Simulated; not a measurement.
# BeK4As2, HSE06: a self-consistent calculation at fixed positions

Program: an electronic-structure code (development build), plane waves with its own PAW datasets. The cell is strained, with displaced atoms. It was generated, and needn't be a real material.

## Input

Lengths are in Å, energies in eV and positions fractional. Keys for the starting density, mixing and convergence are left out.

```yaml
crystal:
  lattice:
    - [2.858211, 4.95798, -0.001432]
    - [-2.835539, 4.94489, -0.008184]
    - [0.002663, -3.309358, 8.599569]
  atoms:
    - { symbol: Be, position: [0.04922, 0.982056, 0.983659] }
    - { symbol: K, position: [0.341685, 0.375433, 0.103524] }
    - { symbol: K, position: [0.598495, 0.633269, 0.885886] }
    - { symbol: As, position: [0.124028, 0.089683, 0.230532] }
    - { symbol: As, position: [0.976404, 0.905391, 0.735825] }
    - { symbol: K, position: [0.216747, 0.205859, 0.619537] }
    - { symbol: K, position: [0.797226, 0.829173, 0.37645] }
kpoints:
  mp_grid: { grid: [3, 3, 1], shift: [0, 0, 0] }
magnetization:
  spin_polarized: false
scf:
  occupations: { method: gaussian, width: 0.1186 }
hamiltonian:
  pseudopotentials: { kind: paw }
  xc: hse06
basis:
  ecutwfc: 420
```

## Result

The hybrid ran on the mesh above. Its free energy and density were then corrected to a 4×4×2 mesh, by adding the change that a PBE run showed between the two meshes.

- Free energy: -15964.8657 eV per cell, -2280.6951 eV per atom (its zero depends on the PAW datasets)
- Valence electrons: 68
- k-points at the start of the run: 5
- Spin: not polarised

Electrons near each atom are the smooth valence density's integral over a sphere (radii in Å: Be 1.31, K 1.40, As 1.40). The spheres may overlap, only waves up to 11 Å⁻¹ are summed, and the values aren't ionic charges.

| Atom | Electrons |
|---|---|
| Be 1 | 1.94 |
| K 2 | 7.85 |
| K 3 | 7.85 |
| As 4 | 14.07 |
| As 5 | 14.09 |
| K 6 | 7.84 |
| K 7 | 7.85 |

Long-wave Fourier components of the smooth valence density, as its integral over the cell times exp(-iG·r), in electrons:

| h k l | d, Å | Re | Im |
|---|---|---|---|
| 0 0 1 | 8.596 | 3.05 | 0.50 |
| 1 1 -1 | 4.864 | 15.1 | -10.8 |
| 1 0 0 | 4.858 | 17.3 | -9.50 |
| 0 1 0 | 4.836 | 18.6 | 0.18 |
| 1 1 0 | 4.619 | 2.15 | -2.47 |
| 1 0 -1 | 4.616 | -0.65 | -4.79 |
| 0 1 -1 | 4.606 | 2.17 | 0.27 |
| 0 0 2 | 4.298 | -20.2 | -4.85 |
| 1 1 -2 | 3.931 | -14.3 | 2.78 |
| 1 0 1 | 3.926 | -15.0 | -0.88 |
| 0 1 1 | 3.909 | -19.3 | -1.86 |
| 1 1 1 | 3.568 | 0.05 | 3.30 |
| 1 0 -2 | 3.568 | 1.41 | 9.51 |
| 0 1 -2 | 3.568 | 0.09 | 1.40 |

This state isn't known to be the ground state.
